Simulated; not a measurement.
# S2CaCr, r2SCAN +U with spin-orbit coupling: a self-consistent calculation at fixed positions

Program: an electronic-structure code (development build), plane waves with its own PAW datasets. The cell is a known structure type with other elements put in, then strained and with its atoms displaced. It was generated, and needn't be a real material.

## Input

Lengths are in Å, energies in eV and positions fractional. Keys for the starting density, mixing and convergence are left out.

```yaml
crystal:
  lattice:
    - [3.451978, 0.017653, 0.051312]
    - [-1.710701, 2.958904, -0.079295]
    - [0.089842, -2.09923, 6.869872]
  atoms:
    - { symbol: S, position: [0.305212, 0.66219, 0.872521] }
    - { symbol: S, position: [0.742207, 0.515458, 0.130811] }
    - { symbol: Ca, position: [0.497917, 0.042557, 0.468796] }
    - { symbol: Cr, position: [0.909736, 0.986468, 0.966391], spin: 3, spin_axis: [0.01251, -0.29221, 0.95627] }
kpoints:
  mp_grid: { grid: [6, 6, 3], shift: [0.0, 0.0, 0.0] }
magnetization:
  noncollinear: true
  spin_orbit: true
scf:
  occupations: { method: methfessel_paxton, width: 0.0158 }
hamiltonian:
  pseudopotentials: { kind: paw_fr }
  xc: r2scan
  hubbard:
    projectors: all-electron-ortho-atomic
    sites: [{ species: Cr, l: d, u: 3.16, j: 0.96 }]
basis:
  ecutwfc: 500
```

## Result

- Free energy: -7012.4622 eV per cell, -1753.1156 eV per atom (its zero depends on the PAW datasets)
- Energy extrapolated to zero smearing: -7012.4622 eV per cell
- Valence electrons: 36
- k-points at the start of the run: 108
- Spin: spinor wavefunctions
- Total spin moment of the cell: about (0.0, -0.6, 1.9) μB

Electrons near each atom are the smooth valence density's integral over a sphere (radii in Å: S 1.32, Ca 1.40, Cr 1.40). The spheres may overlap, only waves up to 11 Å⁻¹ are summed, and the values aren't ionic charges. The spin moments are the program's own, under a smooth weight round each atom that overlaps its neighbours', so an atom can show some of a neighbour's spin and they needn't add up to the total.

| Atom | Electrons | Spin moment (x, y, z), μB |
|---|---|---|
| S 1 | 6.31 | 0.00, -0.08, 0.26 |
| S 2 | 5.80 | 0.00, -0.04, 0.11 |
| Ca 3 | 8.45 | 0.00, 0.06, -0.18 |
| Cr 4 | 14.93 | 0.03, -0.65, 2.12 |

Eigenvalues of the Hubbard occupation matrices (spin and orbital together):

- Cr 4 3d: 0.12 0.16 0.23 0.39 0.45 0.48 0.48 0.94 0.95 0.97

Long-wave Fourier components of the smooth valence density, as its integral over the cell times exp(-iG·r), in electrons:

| h k l | d, Å | Re | Im |
|---|---|---|---|
| 0 0 1 | 6.829 | 11.1 | 0.94 |
| 0 0 2 | 3.414 | 14.6 | 6.52 |
| 1 0 0 | 2.969 | 1.40 | 5.12 |
| 0 1 -1 | 2.951 | 3.07 | 2.07 |
| 1 -1 0 | 2.920 | 1.83 | 2.30 |
| 1 -1 1 | 2.885 | 7.76 | 6.69 |
| 1 0 -1 | 2.871 | 9.65 | 2.83 |
| 0 1 0 | 2.822 | 10.5 | 1.77 |
| 0 1 -2 | 2.608 | 13.8 | -6.89 |
| 1 0 1 | 2.595 | 13.1 | 6.64 |
| 1 -1 -1 | 2.521 | 14.6 | 3.48 |
| 1 -1 2 | 2.455 | -1.72 | 2.24 |
| 1 0 -2 | 2.410 | 0.53 | 3.39 |
| 0 1 1 | 2.363 | 0.59 | 4.26 |

This state isn't known to be the ground state.
